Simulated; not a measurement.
# VRh3, PBE: a self-consistent calculation at fixed positions

Program: an electronic-structure code (development build), plane waves with its own PAW datasets. The cell matches entry 1523066 of the Crystallography Open Database, at 1.034 times its volume per atom.

## Input

Lengths are in Å, energies in eV and positions fractional. Keys for the starting density, mixing and convergence are left out.

```yaml
crystal:
  lattice:
    - [3.826599, 0.0, 0.0]
    - [0.0, 3.826599, 0.0]
    - [0.0, 0.0, 3.826599]
  atoms:
    - { symbol: V, position: [0.0, 0.0, 0.0] }
    - { symbol: Rh, position: [0.0, 0.5, 0.5] }
    - { symbol: Rh, position: [0.5, 0.0, 0.5] }
    - { symbol: Rh, position: [0.5, 0.5, 0.0] }
kpoints:
  mp_grid: { grid: [5, 5, 5], shift: [0.5, 0.5, 0.5] }
magnetization:
  spin_polarized: false
scf:
  occupations: { method: fermi_dirac, width: 0.0952 }
  lower_state_search: "off"
hamiltonian:
  pseudopotentials: { kind: paw }
  xc: pbe
basis:
  ecutwfc: 420
```

## Result

- Free energy: -22122.6435 eV per cell, -5530.6609 eV per atom (its zero depends on the PAW datasets)
- Energy extrapolated to zero smearing: -22122.6068 eV per cell
- Valence electrons: 64
- k-points at the start of the run: 10
- Spin: not polarised

Electrons near each atom are the smooth valence density's integral over a sphere (radii in Å: V 1.40, Rh 1.40). The spheres may overlap, only waves up to 11 Å⁻¹ are summed, and the values aren't ionic charges.

| Atom | Electrons |
|---|---|
| V 1 | 12.27 |
| Rh 2 | 16.43 |
| Rh 3 | 16.43 |
| Rh 4 | 16.43 |

Long-wave Fourier components of the smooth valence density, as its integral over the cell times exp(-iG·r), in electrons:

| h k l | d, Å | Re | Im |
|---|---|---|---|
| 0 0 1 | 3.827 | -2.99 | 0.00 |
| 0 1 0 | 3.827 | -2.99 | 0.00 |
| 1 0 0 | 3.827 | -2.99 | 0.00 |
| 0 1 1 | 2.706 | -2.08 | 0.00 |
| 0 1 -1 | 2.706 | -2.08 | 0.00 |
| 1 0 1 | 2.706 | -2.08 | 0.00 |
| 1 0 -1 | 2.706 | -2.08 | 0.00 |
| 1 1 0 | 2.706 | -2.08 | 0.00 |
| 1 -1 0 | 2.706 | -2.08 | 0.00 |
| 1 1 1 | 2.209 | 29.2 | 0.00 |
| 1 1 -1 | 2.209 | 29.2 | 0.00 |
| 1 -1 1 | 2.209 | 29.2 | 0.00 |
| 1 -1 -1 | 2.209 | 29.2 | 0.00 |
| 0 0 2 | 1.913 | 23.9 | 0.00 |

This state isn't known to be the ground state.
